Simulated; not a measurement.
# C4B2N2, PBE: a self-consistent calculation at fixed positions

Program: an electronic-structure code (development build), plane waves with its own PAW datasets. The cell is strained, with displaced atoms. It was generated, and needn't be a real material. It carries a charge of +1 e.

## Input

Lengths are in Å, energies in eV and positions fractional. Keys for the starting density, mixing and convergence are left out.

```yaml
crystal:
  lattice:
    - [3.61879, 0.007956, -0.04609]
    - [0.008057, 3.737264, -0.056729]
    - [-0.04608, -0.056007, 3.630844]
  atoms:
    - { symbol: C, position: [0.511543, 0.251675, 0.252168] }
    - { symbol: C, position: [0.505089, 0.743601, 0.740596] }
    - { symbol: B, position: [0.005096, 0.761379, 0.26189] }
    - { symbol: B, position: [0.995795, 0.23569, 0.77254] }
    - { symbol: "N", position: [0.242405, 0.008409, 0.025267] }
    - { symbol: "N", position: [0.74772, 0.982535, 0.502082] }
    - { symbol: C, position: [0.763463, 0.503324, 0.016026] }
    - { symbol: C, position: [0.231585, 0.497864, 0.484281] }
kpoints:
  mp_grid: { grid: [5, 5, 5], shift: [0.0, 0.0, 0.0] }
magnetization:
  spin_polarized: false
scf:
  occupations: { method: fermi_dirac }
  lower_state_search: "off"
hamiltonian:
  pseudopotentials: { kind: paw }
  xc: pbe
total_charge: 1
basis:
  ecutwfc: 420
```

## Result

- Free energy: -2094.0191 eV per cell, -261.7524 eV per atom (its zero depends on the PAW datasets)
- Energy extrapolated to zero smearing: -2093.9973 eV per cell
- Valence electrons: 31
- k-points at the start of the run: 63
- Spin: not polarised

Electrons near each atom are the smooth valence density's integral over a sphere (radii in Å: C 1.06, B 1.15, N 1.02). The spheres may overlap, only waves up to 11 Å⁻¹ are summed, and the values aren't ionic charges.

| Atom | Electrons |
|---|---|
| C 1 | 4.24 |
| C 2 | 4.06 |
| B 3 | 4.40 |
| B 4 | 3.95 |
| N 5 | 5.25 |
| N 6 | 5.29 |
| C 7 | 4.35 |
| C 8 | 4.31 |

Long-wave Fourier components of the smooth valence density, as the integral over the cell of the density times exp(-iG·r), in electrons:

| h k l | d, Å | Re | Im |
|---|---|---|---|
| 0 1 0 | 3.736 | 1.95 | 0.26 |
| 0 0 1 | 3.629 | -0.12 | -1.12 |
| 1 0 0 | 3.618 | -1.00 | 0.26 |
| 0 1 -1 | 2.644 | 1.45 | -0.67 |
| 1 1 0 | 2.604 | -0.45 | 0.00 |
| 1 0 -1 | 2.595 | 0.80 | -1.68 |
| 1 -1 0 | 2.594 | 0.34 | -0.06 |
| 0 1 1 | 2.564 | -1.43 | -0.77 |
| 1 0 1 | 2.530 | -0.15 | -1.84 |
| 1 1 -1 | 2.156 | -3.43 | -7.65 |
| 1 -1 1 | 2.113 | -4.27 | -7.05 |
| 1 -1 -1 | 2.107 | 4.34 | -7.37 |
| 1 1 1 | 2.077 | 3.67 | -7.24 |
| 0 2 0 | 1.868 | 2.85 | 0.08 |

This state isn't known to be the ground state.
